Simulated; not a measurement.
# Te4CdAl2, PBE: a self-consistent calculation at fixed positions

Program: an electronic-structure code (development build), plane waves with its own PAW datasets. The cell is strained, with displaced atoms. It was generated, and needn't be a real material.

## Input

Lengths are in Å, energies in eV and positions fractional. Keys for the starting density, mixing and convergence are left out.

```yaml
crystal:
  lattice:
    - [0.00244, 6.089783, 0.010359]
    - [6.142245, 0.00244, -0.013816]
    - [3.086375, 3.035591, -6.244969]
  atoms:
    - { symbol: Te, position: [0.378674, 0.385689, 0.74161] }
    - { symbol: Te, position: [0.625124, 0.122518, 0.245302] }
    - { symbol: Te, position: [0.888533, 0.888285, 0.740075] }
    - { symbol: Te, position: [0.133788, 0.627605, 0.245228] }
    - { symbol: Cd, position: [0.002253, 0.001257, 0.998784] }
    - { symbol: Al, position: [0.748258, 0.246537, 0.500551] }
    - { symbol: Al, position: [0.502235, 0.501534, 0.98778] }
kpoints:
  mp_grid: { grid: [4, 3, 3], shift: [0.0, 0.0, 0.5] }
magnetization:
  spin_polarized: false
scf:
  occupations: { method: fermi_dirac, width: 0.0266 }
  lower_state_search: "off"
hamiltonian:
  pseudopotentials: { kind: paw }
  xc: pbe
basis:
  ecutwfc: 420
```

## Result

- Free energy: -37251.9710 eV per cell, -5321.7101 eV per atom (its zero depends on the PAW datasets)
- Energy extrapolated to zero smearing: -37251.9710 eV per cell
- Valence electrons: 90
- k-points at the start of the run: 19
- Spin: not polarised

Electrons near each atom are the smooth valence density's integral over a sphere (radii in Å: Te 1.40, Cd 1.40, Al 1.40). The spheres may overlap, only waves up to 11 Å⁻¹ are summed, and the values aren't ionic charges.

| Atom | Electrons |
|---|---|
| Te 1 | 14.21 |
| Te 2 | 14.19 |
| Te 3 | 14.21 |
| Te 4 | 14.19 |
| Cd 5 | 18.94 |
| Al 6 | 1.99 |
| Al 7 | 1.97 |

Long-wave Fourier components of the smooth valence density, as the integral over the cell of the density times exp(-iG·r), in electrons:

| h k l | d, Å | Re | Im |
|---|---|---|---|
| 0 0 1 | 6.243 | 17.1 | 0.24 |
| 0 1 1 | 5.521 | 16.0 | 1.34 |
| 0 1 0 | 5.502 | 16.2 | -1.67 |
| 1 0 0 | 5.481 | 15.7 | 0.34 |
| 1 0 1 | 5.466 | 15.7 | -0.89 |
| 1 1 1 | 4.326 | 16.1 | 1.57 |
| 1 -1 0 | 4.323 | 16.0 | 1.10 |
| 1 -1 -1 | 3.563 | 14.5 | -43.3 |
| 1 1 2 | 3.557 | 16.9 | -43.0 |
| 1 1 0 | 3.555 | 19.9 | 42.5 |
| 1 -1 1 | 3.545 | 14.7 | 42.9 |
| 0 1 2 | 3.453 | 13.7 | -0.86 |
| 1 0 -1 | 3.442 | 13.7 | -1.75 |
| 0 1 -1 | 3.438 | 13.4 | 0.50 |

This state isn't known to be the ground state.
